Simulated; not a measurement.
# F5CrCs2, PBE +U: a self-consistent calculation at fixed positions

Program: an electronic-structure code (development build), plane waves with its own PAW datasets. The cell is a crystal's, with a point defect. It was generated, and needn't be a real material. It carries a charge of +1 e.

## Input

Lengths are in Å, energies in eV and positions fractional. Keys for the starting density, mixing and convergence are left out.

```yaml
crystal:
  lattice:
    - [-0.127528, 4.213558, 4.511165]
    - [4.132713, -0.036576, 4.420213]
    - [4.383023, 4.372916, -0.286886]
  atoms:
    - { symbol: F, position: [0.788418, 0.177587, 0.203318] }
    - { symbol: F, position: [0.19888, 0.756903, 0.229673] }
    - { symbol: F, position: [0.210929, 0.751383, 0.83905] }
    - { symbol: F, position: [0.796748, 0.172544, 0.81955] }
    - { symbol: F, position: [0.185189, 0.199447, 0.81524] }
    - { symbol: Cr, position: [0.033488, 0.976345, 0.029347] }
    - { symbol: Cs, position: [0.243231, 0.224511, 0.256756] }
    - { symbol: Cs, position: [0.761438, 0.788305, 0.749988] }
kpoints:
  mp_grid: { grid: [4, 4, 4], shift: [0.0, 0.0, 0.0] }
magnetization:
  spin_polarized: true
scf:
  occupations: { method: gaussian, width: 0.2546 }
hamiltonian:
  pseudopotentials: { kind: paw }
  xc: pbe
  hubbard:
    projectors: all-electron-ortho-atomic
    sites: [{ species: Cr, l: d, u: 6.09, j: 0.79 }]
total_charge: 1
basis:
  ecutwfc: 420
```

## Result

- Free energy: -18767.3889 eV per cell, -2345.9236 eV per atom (its zero depends on the PAW datasets)
- Energy extrapolated to zero smearing: -18767.3889 eV per cell
- Valence electrons: 66
- k-points at the start of the run: 36
- Spin: collinear
- Total spin moment of the cell: about 2.0 μB

Electrons near each atom are the smooth valence density's integral over a sphere (radii in Å: F 0.96, Cr 1.40, Cs 1.40). The spheres may overlap, only waves up to 11 Å⁻¹ are summed, and the values aren't ionic charges. The spin moments are the program's own, from other spheres that don't overlap.

| Atom | Electrons | Spin moment, μB |
|---|---|---|
| F 1 | 6.78 | 0.01 |
| F 2 | 6.83 | 0.02 |
| F 3 | 6.71 | 0.00 |
| F 4 | 6.69 | 0.00 |
| F 5 | 6.72 | 0.04 |
| Cr 6 | 16.20 | 1.38 |
| Cs 7 | 6.67 | 0.00 |
| Cs 8 | 6.68 | 0.00 |

Eigenvalues of the Hubbard occupation matrices (spin up; spin down):

- Cr 6 3d: 0.27 0.28 0.37 0.97 0.97; 0.14 0.15 0.22 0.26 0.33

Long-wave Fourier components of the smooth valence density, as the integral over the cell of the density times exp(-iG·r), in electrons:

| h k l | d, Å | Re | Im |
|---|---|---|---|
| 0 0 1 | 5.352 | 22.8 | 2.92 |
| 1 0 0 | 5.101 | 21.5 | -8.32 |
| 0 1 0 | 4.967 | 21.8 | -3.33 |
| 1 1 1 | 4.922 | 19.6 | -7.84 |
| 1 1 0 | 4.593 | 20.8 | 1.43 |
| 0 1 1 | 4.309 | 9.68 | -0.41 |
| 1 0 1 | 4.307 | 7.96 | -3.92 |
| 1 0 -1 | 3.283 | 15.2 | -3.73 |
| 0 1 -1 | 3.210 | 12.9 | -0.54 |
| 1 1 2 | 3.086 | 3.55 | -3.94 |
| 2 1 1 | 3.078 | 12.2 | -8.12 |
| 1 2 1 | 3.019 | 12.3 | -4.26 |
| 1 -1 0 | 3.008 | 1.40 | 1.52 |
| 1 1 -1 | 2.847 | 12.0 | 5.82 |

This state isn't known to be the ground state.
